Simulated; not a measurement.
# SnPd2Lu, a composed functional: a self-consistent calculation at fixed positions

Program: an electronic-structure code (development build), plane waves with its own PAW datasets. The cell is a known structure type with other elements put in, at an estimated volume. It was generated, and needn't be a real material.

## Input

Lengths are in Å, energies in eV and positions fractional. Keys for the starting density, mixing and convergence are left out.

```yaml
crystal:
  lattice:
    - [0.0, 3.341493, 3.341493]
    - [3.341493, 0.0, 3.341493]
    - [3.341493, 3.341493, 0.0]
  atoms:
    - { symbol: Sn, position: [0.0, 0.0, 0.0] }
    - { symbol: Pd, position: [0.25, 0.25, 0.25] }
    - { symbol: Pd, position: [0.75, 0.75, 0.75] }
    - { symbol: Lu, position: [0.5, 0.5, 0.5] }
kpoints:
  mp_grid: { grid: [5, 5, 5], shift: [0.0, 0.0, 0.0] }
magnetization:
  spin_polarized: false
scf:
  occupations: { method: fermi_dirac, width: 0.0185 }
  lower_state_search: "off"
hamiltonian:
  pseudopotentials: { kind: paw }
  xc: { exchange: { slater: 0.58, rpbe: 0.42 }, correlation: lda }
basis:
  ecutwfc: 420
```

## Result

- Free energy: -34451.3339 eV per cell, -8612.8335 eV per atom (its zero depends on the PAW datasets)
- Energy extrapolated to zero smearing: -34451.3308 eV per cell
- Valence electrons: 75
- k-points at the start of the run: 10
- Spin: not polarised

Electrons near each atom are the smooth valence density's integral over a sphere (radii in Å: Sn 1.40, Pd 1.40, Lu 1.40). The spheres may overlap, only waves up to 11 Å⁻¹ are summed, and the values aren't ionic charges.

| Atom | Electrons |
|---|---|
| Sn 1 | 12.34 |
| Pd 2 | 17.38 |
| Pd 3 | 17.38 |
| Lu 4 | 22.97 |

Long-wave Fourier components of the smooth valence density, as its integral over the cell times exp(-iG·r), in electrons:

| h k l | d, Å | Re | Im |
|---|---|---|---|
| 0 1 0 | 3.858 | -9.65 | 0.00 |
| 1 0 0 | 3.858 | -9.65 | 0.00 |
| 0 0 1 | 3.858 | -9.65 | 0.00 |
| 1 1 1 | 3.858 | -9.65 | 0.00 |
| 0 1 1 | 3.341 | 1.83 | 0.00 |
| 1 0 1 | 3.341 | 1.83 | 0.00 |
| 1 1 0 | 3.341 | 1.83 | 0.00 |
| 1 -1 0 | 2.363 | 39.5 | 0.00 |
| 0 1 -1 | 2.363 | 39.5 | 0.00 |
| 1 0 -1 | 2.363 | 39.5 | 0.00 |
| 1 1 2 | 2.363 | 39.5 | 0.00 |
| 1 2 1 | 2.363 | 39.5 | 0.00 |
| 2 1 1 | 2.363 | 39.5 | 0.00 |
| 0 2 1 | 2.015 | -7.39 | 0.00 |

This state isn't known to be the ground state.
